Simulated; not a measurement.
# HgAg2I4, r2SCAN: a self-consistent calculation at fixed positions

Program: an electronic-structure code (development build), plane waves with its own PAW datasets. The cell is strained, with displaced atoms. It was generated, and needn't be a real material.

## Input

Lengths are in Å, energies in eV and positions fractional. Keys for the starting density, mixing and convergence are left out.

```yaml
crystal:
  lattice:
    - [6.207202, 0.028034, 0.015707]
    - [0.028034, 6.207612, 0.027657]
    - [0.015707, 0.027657, 6.308504]
  atoms:
    - { symbol: Hg, position: [0.01648, 0.963198, 0.96881] }
    - { symbol: Ag, position: [0.977296, 0.463035, 0.478336] }
    - { symbol: Ag, position: [0.461664, 0.011293, 0.492002] }
    - { symbol: I, position: [0.24432, 0.274186, 0.237979] }
    - { symbol: I, position: [0.262808, 0.757529, 0.786408] }
    - { symbol: I, position: [0.784647, 0.729847, 0.253909] }
    - { symbol: I, position: [0.731296, 0.282779, 0.800978] }
kpoints:
  mp_grid: { grid: [3, 3, 3], shift: [0.0, 0.5, 0.5] }
magnetization:
  spin_polarized: false
scf:
  occupations: { method: fermi_dirac, width: 0.0134 }
  lower_state_search: "off"
hamiltonian:
  pseudopotentials: { kind: paw }
  xc: r2scan
basis:
  ecutwfc: 500
```

## Result

- Free energy: -59148.0792 eV per cell, -8449.7256 eV per atom (its zero depends on the PAW datasets)
- Energy extrapolated to zero smearing: -59148.0792 eV per cell
- Valence electrons: 126
- k-points at the start of the run: 14
- Spin: not polarised

Electrons near each atom are the smooth valence density's integral over a sphere (radii in Å: Hg 1.40, Ag 1.40, I 1.40). The spheres may overlap, only waves up to 11 Å⁻¹ are summed, and the values aren't ionic charges.

| Atom | Electrons |
|---|---|
| Hg 1 | 18.85 |
| Ag 2 | 18.23 |
| Ag 3 | 18.00 |
| I 4 | 15.21 |
| I 5 | 15.35 |
| I 6 | 15.22 |
| I 7 | 15.10 |

Long-wave Fourier components of the smooth valence density, as the integral over the cell of the density times exp(-iG·r), in electrons:

| h k l | d, Å | Re | Im |
|---|---|---|---|
| 0 0 1 | 6.308 | -7.91 | -0.90 |
| 0 1 0 | 6.207 | 11.1 | -0.80 |
| 1 0 0 | 6.207 | 18.6 | -3.82 |
| 0 1 1 | 4.444 | 12.0 | 11.8 |
| 1 0 1 | 4.435 | 14.9 | -4.25 |
| 1 0 -1 | 4.413 | 13.8 | 3.76 |
| 1 1 0 | 4.409 | -14.1 | -6.42 |
| 0 1 -1 | 4.405 | 15.3 | -0.15 |
| 1 -1 0 | 4.370 | -15.6 | -14.2 |
| 1 1 1 | 3.631 | 50.3 | 59.5 |
| 1 1 -1 | 3.597 | 42.8 | -41.8 |
| 1 -1 -1 | 3.596 | 32.8 | 36.6 |
| 1 -1 1 | 3.587 | 37.2 | -41.1 |
| 0 0 2 | 3.154 | -1.20 | 19.7 |

This state isn't known to be the ground state.
